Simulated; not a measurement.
# DyO6FeK2, PBE: a self-consistent calculation at fixed positions

Program: an electronic-structure code (development build), plane waves with its own PAW datasets. The cell is a known structure type with other elements put in, then strained and with its atoms displaced. It was generated, and needn't be a real material.

## Input

Lengths are in Å, energies in eV and positions fractional. Keys for the starting density, mixing and convergence are left out.

```yaml
crystal:
  lattice:
    - [-0.011923, 4.095844, 4.187991]
    - [4.052828, 0.107657, 4.068411]
    - [4.213965, 4.137402, -0.053481]
  atoms:
    - { symbol: Dy, position: [0.486897, 0.505536, 0.473594] }
    - { symbol: O, position: [0.752945, 0.2786, 0.232673] }
    - { symbol: O, position: [0.24786, 0.767142, 0.192323] }
    - { symbol: O, position: [0.210389, 0.740561, 0.770828] }
    - { symbol: O, position: [0.780458, 0.242217, 0.783066] }
    - { symbol: O, position: [0.251089, 0.210517, 0.753262] }
    - { symbol: O, position: [0.760426, 0.742118, 0.260604] }
    - { symbol: Fe, position: [0.0466, 0.970463, 0.997845] }
    - { symbol: K, position: [0.219447, 0.264124, 0.274023] }
    - { symbol: K, position: [0.772025, 0.818175, 0.687737] }
kpoints:
  mp_grid: { grid: [4, 4, 4], shift: [0.5, 0.0, 0.5] }
magnetization:
  spin_polarized: false
scf:
  occupations: { method: fermi_dirac }
  lower_state_search: "off"
hamiltonian:
  pseudopotentials: { kind: paw }
  xc: pbe
basis:
  ecutwfc: 420
```

## Result

- Free energy: -21561.5316 eV per cell, -2156.1532 eV per atom (its zero depends on the PAW datasets)
- Energy extrapolated to zero smearing: -21561.1300 eV per cell
- Valence electrons: 90
- k-points at the start of the run: 32
- Spin: not polarised

Electrons near each atom are the smooth valence density's integral over a sphere (radii in Å: Dy 1.40, O 0.95, Fe 1.40, K 1.40). The spheres may overlap, only waves up to 11 Å⁻¹ are summed, and the values aren't ionic charges.

| Atom | Electrons |
|---|---|
| Dy 1 | 18.39 |
| O 2 | 5.57 |
| O 3 | 5.76 |
| O 4 | 5.53 |
| O 5 | 5.46 |
| O 6 | 5.57 |
| O 7 | 5.50 |
| Fe 8 | 17.14 |
| K 9 | 7.89 |
| K 10 | 7.90 |

Long-wave Fourier components of the smooth valence density, as its integral over the cell times exp(-iG·r), in electrons:

| h k l | d, Å | Re | Im |
|---|---|---|---|
| 0 0 1 | 4.852 | -1.94 | -2.64 |
| 1 0 0 | 4.786 | 2.03 | -5.00 |
| 1 1 1 | 4.772 | 0.37 | -4.57 |
| 0 1 0 | 4.606 | 0.08 | 2.60 |
| 1 1 0 | 4.152 | 26.2 | 0.28 |
| 0 1 1 | 4.135 | 25.0 | 8.61 |
| 1 0 1 | 4.060 | 25.5 | -1.30 |
| 1 0 -1 | 2.993 | 23.4 | -7.92 |
| 1 1 2 | 2.952 | 24.9 | 3.50 |
| 2 1 1 | 2.928 | 23.4 | 0.72 |
| 0 1 -1 | 2.878 | 22.8 | -5.04 |
| 1 2 1 | 2.870 | 23.4 | -2.50 |
| 1 -1 0 | 2.845 | 22.4 | -3.49 |
| 0 1 2 | 2.542 | 4.04 | -0.71 |

This state isn't known to be the ground state.
